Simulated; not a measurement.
# TlSc3B, RPBE: a self-consistent calculation at fixed positions

Program: an electronic-structure code (development build), plane waves with its own PAW datasets. The cell matches entry 1511325 of the Crystallography Open Database, at 1.019 times its volume per atom.

## Input

Lengths are in Å, energies in eV and positions fractional. Keys for the starting density, mixing and convergence are left out.

```yaml
crystal:
  lattice:
    - [4.54874885, 0.0, 0.0]
    - [0.0, 4.54874885, 0.0]
    - [0.0, 0.0, 4.54874885]
  atoms:
    - { symbol: Tl, position: [0.0, 0.0, 0.0] }
    - { symbol: Sc, position: [0.0, 0.5, 0.5] }
    - { symbol: Sc, position: [0.5, 0.0, 0.5] }
    - { symbol: Sc, position: [0.5, 0.5, 0.0] }
    - { symbol: B, position: [0.5, 0.5, 0.5] }
kpoints:
  mp_grid: { grid: [4, 4, 4], shift: [0.0, 0.0, 0.0] }
magnetization:
  spin_polarized: false
scf:
  occupations: { method: methfessel_paxton, width: 0.0383 }
  lower_state_search: "off"
hamiltonian:
  pseudopotentials: { kind: paw }
  xc: rpbe
basis:
  ecutwfc: 420
```

## Result

- Free energy: -18037.9015 eV per cell, -3607.5803 eV per atom (its zero depends on the PAW datasets)
- Energy extrapolated to zero smearing: -18037.9015 eV per cell
- Valence electrons: 49
- k-points at the start of the run: 10
- Spin: not polarised

Electrons near each atom are the smooth valence density's integral over a sphere (radii in Å: Tl 1.40, Sc 1.40, B 1.15). The spheres may overlap, only waves up to 11 Å⁻¹ are summed, and the values aren't ionic charges.

| Atom | Electrons |
|---|---|
| Tl 1 | 11.46 |
| Sc 2 | 9.67 |
| Sc 3 | 9.67 |
| Sc 4 | 9.67 |
| B 5 | 3.05 |

Long-wave Fourier components of the smooth valence density, as its integral over the cell times exp(-iG·r), in electrons:

| h k l | d, Å | Re | Im |
|---|---|---|---|
| 0 0 1 | 4.549 | -0.98 | 0.00 |
| 0 1 0 | 4.549 | -0.98 | 0.00 |
| 1 0 0 | 4.549 | -0.98 | 0.00 |
| 0 1 1 | 3.216 | 2.54 | 0.00 |
| 0 1 -1 | 3.216 | 2.54 | 0.00 |
| 1 0 1 | 3.216 | 2.54 | 0.00 |
| 1 0 -1 | 3.216 | 2.54 | 0.00 |
| 1 1 0 | 3.216 | 2.54 | 0.00 |
| 1 -1 0 | 3.216 | 2.54 | 0.00 |
| 1 1 1 | 2.626 | 21.4 | 0.00 |
| 1 1 -1 | 2.626 | 21.4 | 0.00 |
| 1 -1 1 | 2.626 | 21.4 | 0.00 |
| 1 -1 -1 | 2.626 | 21.4 | 0.00 |
| 0 0 2 | 2.274 | 19.8 | 0.00 |

This state isn't known to be the ground state.
